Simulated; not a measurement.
# CsCuCl3, r2SCAN0: a self-consistent calculation at fixed positions

Program: an electronic-structure code (development build), plane waves with its own PAW datasets. The cell is a known structure type with other elements put in, at an estimated volume. It was generated, and needn't be a real material.

## Input

Lengths are in Å, energies in eV and positions fractional. Keys for the starting density, mixing and convergence are left out.

```yaml
crystal:
  lattice:
    - [5.23954, 0.0, 0.0]
    - [0.0, 5.23954, 0.0]
    - [0.0, 0.0, 5.23954]
  atoms:
    - { symbol: Cs, position: [0.0, 0.0, 0.0] }
    - { symbol: Cu, position: [0.5, 0.5, 0.5] }
    - { symbol: Cl, position: [0.0, 0.5, 0.5] }
    - { symbol: Cl, position: [0.5, 0.0, 0.5] }
    - { symbol: Cl, position: [0.5, 0.5, 0.0] }
kpoints:
  mp_grid: { grid: [2, 2, 2], shift: [0, 0, 0] }
magnetization:
  spin_polarized: false
scf:
  occupations: { method: fermi_dirac, width: 0.0293 }
hamiltonian:
  pseudopotentials: { kind: paw }
  xc: r2scan0
basis:
  ecutwfc: 500
```

## Result

The hybrid ran on the mesh above. Its free energy and density were then corrected to a 4×4×4 mesh, by adding the change that an r2SCAN run showed between the two meshes.

- Free energy: -15571.2005 eV per cell, -3114.2401 eV per atom (its zero depends on the PAW datasets)
- Valence electrons: 49
- k-points at the start of the run: 4
- Spin: not polarised

Electrons near each atom are the smooth valence density's integral over a sphere (radii in Å: Cs 1.40, Cu 1.40, Cl 1.28). The spheres may overlap, only waves up to 11 Å⁻¹ are summed, and the values aren't ionic charges.

| Atom | Electrons |
|---|---|
| Cs 1 | 6.65 |
| Cu 2 | 17.92 |
| Cl 3 | 6.15 |
| Cl 4 | 6.15 |
| Cl 5 | 6.15 |

Long-wave Fourier components of the smooth valence density, as the integral over the cell of the density times exp(-iG·r), in electrons:

| h k l | d, Å | Re | Im |
|---|---|---|---|
| 0 0 1 | 5.239 | -16.6 | 0.00 |
| 0 1 0 | 5.239 | -16.6 | 0.00 |
| 1 0 0 | 5.239 | -16.6 | 0.00 |
| 0 1 1 | 3.705 | 15.3 | 0.00 |
| 0 1 -1 | 3.705 | 15.3 | 0.00 |
| 1 0 1 | 3.705 | 15.3 | 0.00 |
| 1 0 -1 | 3.705 | 15.3 | 0.00 |
| 1 1 0 | 3.705 | 15.3 | 0.00 |
| 1 -1 0 | 3.705 | 15.3 | 0.00 |
| 1 1 1 | 3.025 | -0.89 | 0.00 |
| 1 1 -1 | 3.025 | -0.89 | 0.00 |
| 1 -1 1 | 3.025 | -0.89 | 0.00 |
| 1 -1 -1 | 3.025 | -0.89 | 0.00 |
| 0 0 2 | 2.620 | 24.1 | 0.00 |

This state isn't known to be the ground state.
